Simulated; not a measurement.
# Ag2S6Ta2, PBE: a self-consistent calculation at fixed positions

Program: an electronic-structure code (development build), plane waves with its own PAW datasets. The cell is strained, with displaced atoms. It was generated, and needn't be a real material.

## Input

Lengths are in Å, energies in eV and positions fractional. Keys for the starting density, mixing and convergence are left out.

```yaml
crystal:
  lattice:
    - [3.449514, 2.6e-05, -0.039874]
    - [1.724702, -6.844613, -0.154708]
    - [0.091533, -0.148539, -7.912866]
  atoms:
    - { symbol: Ag, position: [0.032342, 0.99691, 0.731753] }
    - { symbol: Ag, position: [0.054004, 0.968623, 0.253812] }
    - { symbol: S, position: [0.81144, 0.250332, 0.005908] }
    - { symbol: S, position: [0.068089, 0.814998, 0.537373] }
    - { symbol: S, position: [0.691638, 0.643555, 0.837568] }
    - { symbol: S, position: [0.334579, 0.360018, 0.347223] }
    - { symbol: Ta, position: [0.202661, 0.47879, 0.017629] }
    - { symbol: Ta, position: [0.790455, 0.520656, 0.507402] }
    - { symbol: S, position: [0.588784, 0.655855, 0.192811] }
    - { symbol: S, position: [0.382636, 0.314328, 0.654776] }
kpoints:
  mp_grid: { grid: [5, 3, 3], shift: [0.0, 0.5, 0.5] }
magnetization:
  spin_polarized: false
scf:
  occupations: { method: fermi_dirac }
  lower_state_search: "off"
hamiltonian:
  pseudopotentials: { kind: paw }
  xc: pbe
basis:
  ecutwfc: 420
```

## Result

- Free energy: -40461.5510 eV per cell, -4046.1551 eV per atom (its zero depends on the PAW datasets)
- Energy extrapolated to zero smearing: -40461.5328 eV per cell
- Valence electrons: 100
- k-points at the start of the run: 23
- Spin: not polarised

Electrons near each atom are the smooth valence density's integral over a sphere (radii in Å: Ag 1.40, S 1.32, Ta 1.40). The spheres may overlap, only waves up to 11 Å⁻¹ are summed, and the values aren't ionic charges.

| Atom | Electrons |
|---|---|
| Ag 1 | 18.29 |
| Ag 2 | 17.98 |
| S 3 | 5.58 |
| S 4 | 5.80 |
| S 5 | 5.46 |
| S 6 | 5.55 |
| Ta 7 | 11.42 |
| Ta 8 | 11.25 |
| S 9 | 5.47 |
| S 10 | 5.45 |

Long-wave Fourier components of the smooth valence density, as its integral over the cell times exp(-iG·r), in electrons:

| h k l | d, Å | Re | Im |
|---|---|---|---|
| 0 0 1 | 7.907 | -3.76 | -0.23 |
| 0 1 0 | 6.841 | 3.11 | 2.93 |
| 0 1 1 | 5.275 | -1.15 | -1.74 |
| 0 1 -1 | 5.078 | -6.28 | -5.81 |
| 0 0 2 | 3.953 | -12.6 | -6.37 |
| 0 1 2 | 3.481 | -37.3 | -7.00 |
| 0 2 0 | 3.420 | 30.7 | 7.70 |
| 0 1 -2 | 3.367 | -36.4 | -2.65 |
| 1 0 0 | 3.345 | 26.5 | -5.76 |
| 1 1 0 | 3.344 | 22.5 | -3.51 |
| 0 2 1 | 3.184 | 2.65 | -4.45 |
| 1 1 1 | 3.115 | -0.75 | 3.71 |
| 0 2 -1 | 3.096 | -6.79 | -2.97 |
| 1 0 1 | 3.095 | -5.91 | -2.94 |

This state isn't known to be the ground state.
